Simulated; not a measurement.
# S2TiMn, PBE0: a self-consistent calculation at fixed positions

Program: an electronic-structure code (development build), plane waves with its own PAW datasets. The cell is a known structure type with other elements put in, at an estimated volume. It was generated, and needn't be a real material.

## Input

Lengths are in Å, energies in eV and positions fractional. Keys for the starting density, mixing and convergence are left out.

```yaml
crystal:
  lattice:
    - [1.76345592, 3.05439521, 0.0]
    - [-1.76345592, 3.05439521, 0.0]
    - [-1.76345592, 1.01812808, 6.35288723]
  atoms:
    - { symbol: S, position: [0.26, 0.48, 0.78], spin: 0.0 }
    - { symbol: Ti, position: [0.86, 0.28, 0.58], spin: 1.0 }
    - { symbol: S, position: [0.13, 0.74, 0.39], spin: 0.0 }
    - { symbol: Mn, position: [0.0, 0.0, 0.0], spin: 4.5 }
kpoints:
  mp_grid: { grid: [4, 4, 2], shift: [0, 0, 0] }
magnetization:
  spin_polarized: true
scf:
  occupations: { method: gaussian, width: 0.2498 }
hamiltonian:
  pseudopotentials: { kind: paw }
  xc: pbe0
basis:
  ecutwfc: 420
```

## Result

The hybrid ran on the mesh above. Its free energy and density were then corrected to a 6×6×3 mesh, by adding the change that a PBE run showed between the two meshes.

- Free energy: -8206.4843 eV per cell, -2051.6211 eV per atom (its zero depends on the PAW datasets)
- Valence electrons: 39
- k-points at the start of the run: 14
- Spin: collinear
- Total spin moment of the cell: about 4.8 μB

Electrons near each atom are the smooth valence density's integral over a sphere (radii in Å: S 1.32, Ti 1.40, Mn 1.40). The spheres may overlap, only waves up to 11 Å⁻¹ are summed, and the values aren't ionic charges. The spin moments are the program's own, from other spheres that don't overlap.

| Atom | Electrons | Spin moment, μB |
|---|---|---|
| S 1 | 5.77 | 0.05 |
| Ti 2 | 11.40 | 0.01 |
| S 3 | 5.65 | 0.01 |
| Mn 4 | 14.12 | 4.21 |

Long-wave Fourier components of the smooth valence density, as its integral over the cell times exp(-iG·r), in electrons:

| h k l | d, Å | Re | Im |
|---|---|---|---|
| 0 0 1 | 6.353 | 1.35 | 6.73 |
| 0 0 2 | 3.176 | 12.4 | -2.37 |
| 0 1 1 | 3.016 | 16.8 | 1.04 |
| 1 0 0 | 3.016 | 16.8 | 1.04 |
| 1 1 0 | 3.016 | 16.8 | -1.04 |
| 1 0 -1 | 2.909 | 6.22 | -4.87 |
| 1 1 1 | 2.909 | 6.22 | 4.87 |
| 0 1 0 | 2.909 | 6.22 | -4.88 |
| 0 1 2 | 2.571 | 3.41 | -2.60 |
| 1 0 1 | 2.571 | 3.41 | -2.59 |
| 1 1 -1 | 2.571 | 3.41 | 2.59 |
| 1 0 -2 | 2.384 | 5.57 | 5.73 |
| 1 1 2 | 2.384 | 5.57 | -5.73 |
| 0 1 -1 | 2.384 | 5.56 | 5.72 |

This state isn't known to be the ground state. A hybrid can settle in a wrong state on a partly filled d or f shell, so these values are doubtful.
